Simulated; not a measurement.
# Se8Cs2As2, a composed functional: a self-consistent calculation at fixed positions

Program: an electronic-structure code (development build), plane waves with its own PAW datasets. The cell is a known structure type with other elements put in, then strained and with its atoms displaced. It was generated, and needn't be a real material.

## Input

Lengths are in Å, energies in eV and positions fractional. Keys for the starting density, mixing and convergence are left out.

```yaml
crystal:
  lattice:
    - [7.73746, -0.040529, 0.11347]
    - [-0.029935, 5.624445, -0.023559]
    - [-3.583006, -0.018616, 9.266233]
  atoms:
    - { symbol: Se, position: [0.555912, 0.962298, 0.706899] }
    - { symbol: Se, position: [0.4757, 0.478333, 0.308752] }
    - { symbol: Cs, position: [0.089595, 0.799794, 0.787206] }
    - { symbol: Cs, position: [0.921765, 0.288194, 0.198495] }
    - { symbol: Se, position: [0.492733, 0.378389, 0.857418] }
    - { symbol: Se, position: [0.499708, 0.864142, 0.120557] }
    - { symbol: As, position: [0.565, 0.296715, 0.700738] }
    - { symbol: As, position: [0.473786, 0.809124, 0.327333] }
    - { symbol: Se, position: [0.855872, 0.363658, 0.838141] }
    - { symbol: Se, position: [0.165897, 0.8554, 0.182113] }
    - { symbol: Se, position: [0.223888, 0.305174, 0.58021] }
    - { symbol: Se, position: [0.750815, 0.811345, 0.401373] }
kpoints:
  mp_grid: { grid: [3, 3, 2], shift: [0.5, 0.0, 0.0] }
magnetization:
  spin_polarized: false
scf:
  occupations: { method: gaussian, width: 0.1044 }
  lower_state_search: "off"
hamiltonian:
  pseudopotentials: { kind: paw }
  xc: { exchange: { slater: 0.29, rpbe: 0.71 }, correlation: lda }
basis:
  ecutwfc: 420
```

## Result

- Free energy: -64866.5944 eV per cell, -5405.5495 eV per atom (its zero depends on the PAW datasets)
- Energy extrapolated to zero smearing: -64866.5525 eV per cell
- Valence electrons: 176
- k-points at the start of the run: 10
- Spin: not polarised

Electrons near each atom are the smooth valence density's integral over a sphere (radii in Å: Se 1.40, Cs 1.40, As 1.40). The spheres may overlap, only waves up to 11 Å⁻¹ are summed, and the values aren't ionic charges.

| Atom | Electrons |
|---|---|
| Se 1 | 15.72 |
| Se 2 | 15.75 |
| Cs 3 | 6.73 |
| Cs 4 | 6.73 |
| Se 5 | 15.65 |
| Se 6 | 15.13 |
| As 7 | 15.94 |
| As 8 | 15.83 |
| Se 9 | 15.13 |
| Se 10 | 15.01 |
| Se 11 | 14.85 |
| Se 12 | 15.35 |

Long-wave Fourier components of the smooth valence density, as its integral over the cell times exp(-iG·r), in electrons:

| h k l | d, Å | Re | Im |
|---|---|---|---|
| 0 0 1 | 9.318 | -7.11 | 0.72 |
| 1 0 0 | 7.257 | -52.8 | 3.91 |
| 1 0 -1 | 7.029 | 21.0 | -0.65 |
| 0 1 0 | 5.624 | 0.20 | 2.09 |
| 1 0 1 | 4.953 | -5.41 | 1.05 |
| 0 1 -1 | 4.832 | -53.4 | 12.3 |
| 0 1 1 | 4.798 | 51.9 | -14.2 |
| 1 0 -2 | 4.739 | 54.6 | 1.40 |
| 0 0 2 | 4.659 | -53.2 | 7.12 |
| 1 -1 0 | 4.473 | -3.31 | 4.44 |
| 1 1 0 | 4.418 | 1.05 | -6.77 |
| 1 -1 -1 | 4.405 | -54.0 | -5.08 |
| 1 1 -1 | 4.378 | 54.5 | -6.70 |
| 2 0 -1 | 3.865 | 9.47 | 6.72 |

This state isn't known to be the ground state.
